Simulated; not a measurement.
# Se4Tb2Rb2, PBE +U: a self-consistent calculation at fixed positions

Program: an electronic-structure code (development build), plane waves with its own PAW datasets. The cell matches entry 4318775 of the Crystallography Open Database, at 1.036 times its volume per atom.

## Input

Lengths are in Å, energies in eV and positions fractional. Keys for the starting density, mixing and convergence are left out.

```yaml
crystal:
  lattice:
    - [2.13494798, 1.2326103, 7.97070182]
    - [-4.26989596, 2.46522059, 15.94140365]
    - [0.0, -2.46522059, 7.97070182]
  atoms:
    - { symbol: Se, position: [0.23272, 0.11636, 0.23272] }
    - { symbol: Se, position: [0.23272, 0.61636, 0.23272] }
    - { symbol: Se, position: [0.76728, 0.38364, 0.76728] }
    - { symbol: Se, position: [0.76728, 0.88364, 0.76728] }
    - { symbol: Tb, position: [0.5, 0.25, 0.5], spin: 6.0 }
    - { symbol: Tb, position: [0.5, 0.75, 0.5], spin: -6.0 }
    - { symbol: Rb, position: [0.0, 0.0, 0.0] }
    - { symbol: Rb, position: [0.0, 0.5, 0.0] }
kpoints:
  mp_grid: { grid: [5, 3, 5], shift: [0.0, 0.5, 0.0] }
magnetization:
  spin_polarized: true
scf:
  occupations: { method: fermi_dirac, width: 0.0391 }
hamiltonian:
  pseudopotentials: { kind: paw }
  xc: pbe
  hubbard:
    projectors: all-electron-ortho-atomic
    sites: [{ species: Tb, l: f, u_eff: 6.62 }]
basis:
  ecutwfc: 420
```

## Result

- Free energy: -48311.5921 eV per cell, -6038.9490 eV per atom (its zero depends on the PAW datasets)
- Energy extrapolated to zero smearing: -48311.5921 eV per cell
- Valence electrons: 120
- k-points at the start of the run: 24
- Spin: collinear
- Total spin moment of the cell: about 0.0 μB

Electrons near each atom are the smooth valence density's integral over a sphere (radii in Å: Se 1.40, Tb 1.40, Rb 1.40). The spheres may overlap, only waves up to 11 Å⁻¹ are summed, and the values aren't ionic charges. The spin moments are the program's own, from other spheres that don't overlap.

| Atom | Electrons | Spin moment, μB |
|---|---|---|
| Se 1 | 15.10 | -0.01 |
| Se 2 | 15.10 | 0.01 |
| Se 3 | 15.10 | -0.01 |
| Se 4 | 15.10 | 0.01 |
| Tb 5 | 16.56 | 6.02 |
| Tb 6 | 16.56 | -6.02 |
| Rb 7 | 7.45 | 0.00 |
| Rb 8 | 7.45 | 0.00 |

Long-wave Fourier components of the smooth valence density, as its integral over the cell times exp(-iG·r), in electrons:

| h k l | d, Å | Re | Im |
|---|---|---|---|
| 1 2 1 | 7.971 | -38.3 | 0.00 |
| 2 4 2 | 3.985 | -2.28 | 0.00 |
| 0 2 0 | 3.654 | -10.3 | 0.00 |
| 0 0 1 | 3.654 | -10.3 | 0.00 |
| 1 0 0 | 3.654 | -10.3 | 0.00 |
| 1 0 1 | 3.533 | -11.5 | 0.00 |
| 1 2 0 | 3.533 | -11.5 | 0.00 |
| 0 2 1 | 3.533 | -11.5 | 0.00 |
| 1 4 1 | 3.145 | 73.5 | 0.00 |
| 2 2 1 | 3.145 | 73.5 | 0.00 |
| 1 2 2 | 3.145 | 73.5 | 0.00 |
| 2 2 2 | 2.925 | 7.82 | 0.00 |
| 1 4 2 | 2.925 | 7.83 | 0.00 |
| 2 4 1 | 2.925 | 7.83 | 0.00 |

This state isn't known to be the ground state. An open f shell has many self-consistent states, and a run often ends in a higher one.
